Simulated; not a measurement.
# O4Ni2Na2, PBE +U: a self-consistent calculation at fixed positions

Program: an electronic-structure code (development build), plane waves with its own PAW datasets. The cell matches entry 4124638 of the Crystallography Open Database, at 1.026 times its volume per atom.

## Input

Lengths are in Å, energies in eV and positions fractional. Keys for the starting density, mixing and convergence are left out.

```yaml
crystal:
  lattice:
    - [4.66264609, 1.44236953, -5.28129149]
    - [2.6880523, -1.44236953, 0.0]
    - [0.7134585, 1.44236953, 5.28129149]
  atoms:
    - { symbol: O, position: [0.2415, 0.278, 0.0365] }
    - { symbol: O, position: [0.7415, 0.278, 0.5365] }
    - { symbol: O, position: [0.2585, 0.722, 0.4635] }
    - { symbol: O, position: [0.7585, 0.722, 0.9635] }
    - { symbol: Ni, position: [0.0, 0.0, 0.0] }
    - { symbol: Ni, position: [0.5, 0.0, 0.5] }
    - { symbol: Na, position: [0.0, 0.5, 0.5] }
    - { symbol: Na, position: [0.5, 0.5, 0.0] }
kpoints:
  mp_grid: { grid: [4, 7, 4], shift: [0.0, 0.0, 0.0] }
magnetization:
  spin_polarized: true
scf:
  occupations: { method: gaussian, width: 0.0527 }
hamiltonian:
  pseudopotentials: { kind: paw }
  xc: pbe
  hubbard:
    projectors: all-electron-ortho-atomic
    sites: [{ species: Ni, l: d, u_eff: 2.07 }]
basis:
  ecutwfc: 420
```

## Result

- Free energy: -16919.3222 eV per cell, -2114.9153 eV per atom (its zero depends on the PAW datasets)
- Energy extrapolated to zero smearing: -16919.3220 eV per cell
- Valence electrons: 78
- k-points at the start of the run: 58
- Spin: collinear
- Total spin moment of the cell: about 2.0 μB

Electrons near each atom are the smooth valence density's integral over a sphere (radii in Å: O 0.95, Ni 1.38, Na 1.40). The spheres may overlap, only waves up to 11 Å⁻¹ are summed, and the values aren't ionic charges. The spin moments are the program's own, from other spheres that don't overlap.

| Atom | Electrons | Spin moment, μB |
|---|---|---|
| O 1 | 5.62 | 0.07 |
| O 2 | 5.62 | 0.07 |
| O 3 | 5.62 | 0.07 |
| O 4 | 5.62 | 0.07 |
| Ni 5 | 17.97 | 0.82 |
| Ni 6 | 17.97 | 0.82 |
| Na 7 | 8.63 | 0.00 |
| Na 8 | 8.63 | 0.00 |

Long-wave Fourier components of the smooth valence density, as its integral over the cell times exp(-iG·r), in electrons:

| h k l | d, Å | Re | Im |
|---|---|---|---|
| 1 0 -1 | 5.281 | 22.5 | 0.00 |
| 2 1 0 | 2.664 | 13.8 | 0.00 |
| 2 0 -2 | 2.641 | 23.9 | 0.00 |
| 1 1 1 | 2.518 | 22.1 | 0.00 |
| 0 1 0 | 2.503 | 9.46 | 0.00 |
| 1 0 1 | 2.503 | 9.46 | 0.00 |
| 1 1 -1 | 2.432 | 21.1 | 0.00 |
| 2 0 0 | 2.432 | 21.1 | 0.00 |
| 3 1 -1 | 2.260 | 48.0 | 0.00 |
| 1 -1 -1 | 2.123 | 44.8 | 0.00 |
| 0 0 2 | 2.123 | 44.8 | 0.00 |
| 0 1 2 | 2.015 | 3.25 | 0.00 |
| 2 1 -2 | 1.999 | 5.79 | 0.00 |
| 3 0 -1 | 1.999 | 5.79 | 0.00 |

This state isn't known to be the ground state.
